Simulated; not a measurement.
# PrCu5, PBE: a self-consistent calculation at fixed positions

Program: an electronic-structure code (development build), plane waves with its own PAW datasets. The cell is a slab in vacuum. It was generated, and needn't be a real material.

## Input

Lengths are in Å, energies in eV and positions fractional. Keys for the starting density, mixing and convergence are left out.

```yaml
crystal:
  lattice:
    - [4.823064, 0.0, 0.0]
    - [2.562874, -4.185905, 0.0]
    - [0.0, 0.0, 14.904433]
  atoms:
    - { symbol: Pr, position: [0.260483, 0.137875, 0.154887] }
    - { symbol: Cu, position: [0.714877, 0.614273, 0.050639] }
    - { symbol: Cu, position: [0.163586, 0.606004, 0.032117] }
    - { symbol: Cu, position: [0.654081, 0.20141, 0.058735] }
    - { symbol: Cu, position: [0.882743, 0.834805, 0.173031] }
    - { symbol: Cu, position: [0.521157, 0.53212, 0.239179] }
kpoints:
  mp_grid: { grid: [5, 4, 1], shift: [0.5, 0.0, 0.0] }
magnetization:
  spin_polarized: false
scf:
  occupations: { method: fermi_dirac }
  lower_state_search: "off"
hamiltonian:
  pseudopotentials: { kind: paw }
  xc: pbe
basis:
  ecutwfc: 420
```

## Result

- Free energy: -40055.5856 eV per cell, -6675.9309 eV per atom (its zero depends on the PAW datasets)
- Energy extrapolated to zero smearing: -40055.3153 eV per cell
- Valence electrons: 108
- k-points at the start of the run: 11
- Spin: not polarised

Electrons near each atom are the smooth valence density's integral over a sphere (radii in Å: Pr 1.40, Cu 1.40). The spheres may overlap, only waves up to 11 Å⁻¹ are summed, and the values aren't ionic charges.

| Atom | Electrons |
|---|---|
| Pr 1 | 10.61 |
| Cu 2 | 18.83 |
| Cu 3 | 18.76 |
| Cu 4 | 18.95 |
| Cu 5 | 18.72 |
| Cu 6 | 18.21 |

Long-wave Fourier components of the smooth valence density, as its integral over the cell times exp(-iG·r), in electrons:

| h k l | d, Å | Re | Im |
|---|---|---|---|
| 0 0 1 | 14.904 | 70.7 | -62.0 |
| 0 0 2 | 7.452 | 12.3 | -57.6 |
| 0 0 3 | 4.968 | 2.00 | -22.3 |
| 1 1 0 | 4.244 | 9.90 | 20.7 |
| 0 1 0 | 4.186 | -22.8 | 16.5 |
| 1 0 0 | 4.113 | -9.03 | 20.6 |
| 1 1 1 | 4.082 | 8.19 | 9.80 |
| 1 1 -1 | 4.082 | -8.57 | 27.4 |
| 0 1 1 | 4.030 | -3.41 | 17.8 |
| 0 1 -1 | 4.030 | -24.5 | -0.26 |
| 1 0 1 | 3.965 | 12.8 | 23.2 |
| 1 0 -1 | 3.965 | -12.0 | 6.17 |
| 0 0 4 | 3.726 | 21.2 | -18.3 |
| 1 1 2 | 3.688 | 6.31 | 13.5 |

This state isn't known to be the ground state.
